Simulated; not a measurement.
# S6, ωPBEh: a self-consistent calculation at fixed positions

Program: an electronic-structure code (development build), plane waves with its own PAW datasets. The cell is strained, with displaced atoms. It was generated, and needn't be a real material.

## Input

Lengths are in Å, energies in eV and positions fractional. Keys for the starting density, mixing and convergence are left out.

```yaml
crystal:
  lattice:
    - [5.769433, 3.238041, 1.412464]
    - [-5.57205, 2.946671, 1.301004]
    - [-0.153642, -6.299239, 1.609494]
  atoms:
    - { symbol: S, position: [0.591678, 0.381451, 0.237487] }
    - { symbol: S, position: [0.24922, 0.590402, 0.358951] }
    - { symbol: S, position: [0.370896, 0.256544, 0.608331] }
    - { symbol: S, position: [0.443601, 0.675616, 0.781061] }
    - { symbol: S, position: [0.772258, 0.440664, 0.658862] }
    - { symbol: S, position: [0.652367, 0.750288, 0.448721] }
kpoints:
  mp_grid: { grid: [3, 3, 3], shift: [0, 0, 0] }
magnetization:
  spin_polarized: false
scf:
  occupations: { method: gaussian, width: 0.0254 }
hamiltonian:
  pseudopotentials: { kind: paw }
  xc: wpbeh
basis:
  ecutwfc: 420
```

## Result

The hybrid ran on the mesh above. Its free energy and density were then corrected to a 5×5×5 mesh, by adding the change that a PBE run showed between the two meshes.

- Free energy: -5417.9781 eV per cell, -902.9964 eV per atom (its zero depends on the PAW datasets)
- Valence electrons: 36
- k-points at the start of the run: 14
- Spin: not polarised

Electrons near each atom are the smooth valence density's integral over a sphere (radii in Å: S 1.32). The spheres may overlap, only waves up to 11 Å⁻¹ are summed, and the values aren't ionic charges.

| Atom | Electrons |
|---|---|
| S 1 | 5.45 |
| S 2 | 5.38 |
| S 3 | 5.25 |
| S 4 | 5.28 |
| S 5 | 5.23 |
| S 6 | 5.62 |

Long-wave Fourier components of the smooth valence density, as its integral over the cell times exp(-iG·r), in electrons:

| h k l | d, Å | Re | Im |
|---|---|---|---|
| 1 -1 0 | 5.664 | 4.24 | -0.39 |
| 1 0 -1 | 5.599 | 3.62 | 0.35 |
| 0 1 -1 | 5.351 | 3.67 | -1.44 |
| 0 0 1 | 4.005 | -9.54 | 1.33 |
| 1 0 0 | 3.946 | -10.3 | 1.08 |
| 0 1 0 | 3.862 | -10.4 | 1.42 |
| 2 -1 -1 | 3.311 | -6.45 | 0.05 |
| 1 -1 -1 | 3.273 | -1.99 | -0.18 |
| 1 -1 1 | 3.266 | -1.75 | 0.21 |
| 1 -2 1 | 3.158 | -5.32 | 1.57 |
| 1 1 -2 | 3.124 | -5.95 | -0.63 |
| 1 1 -1 | 3.093 | -1.32 | 1.34 |
| 2 -1 0 | 2.843 | 0.63 | 0.42 |
| 1 0 -2 | 2.836 | 0.28 | 0.27 |

This state isn't known to be the ground state.
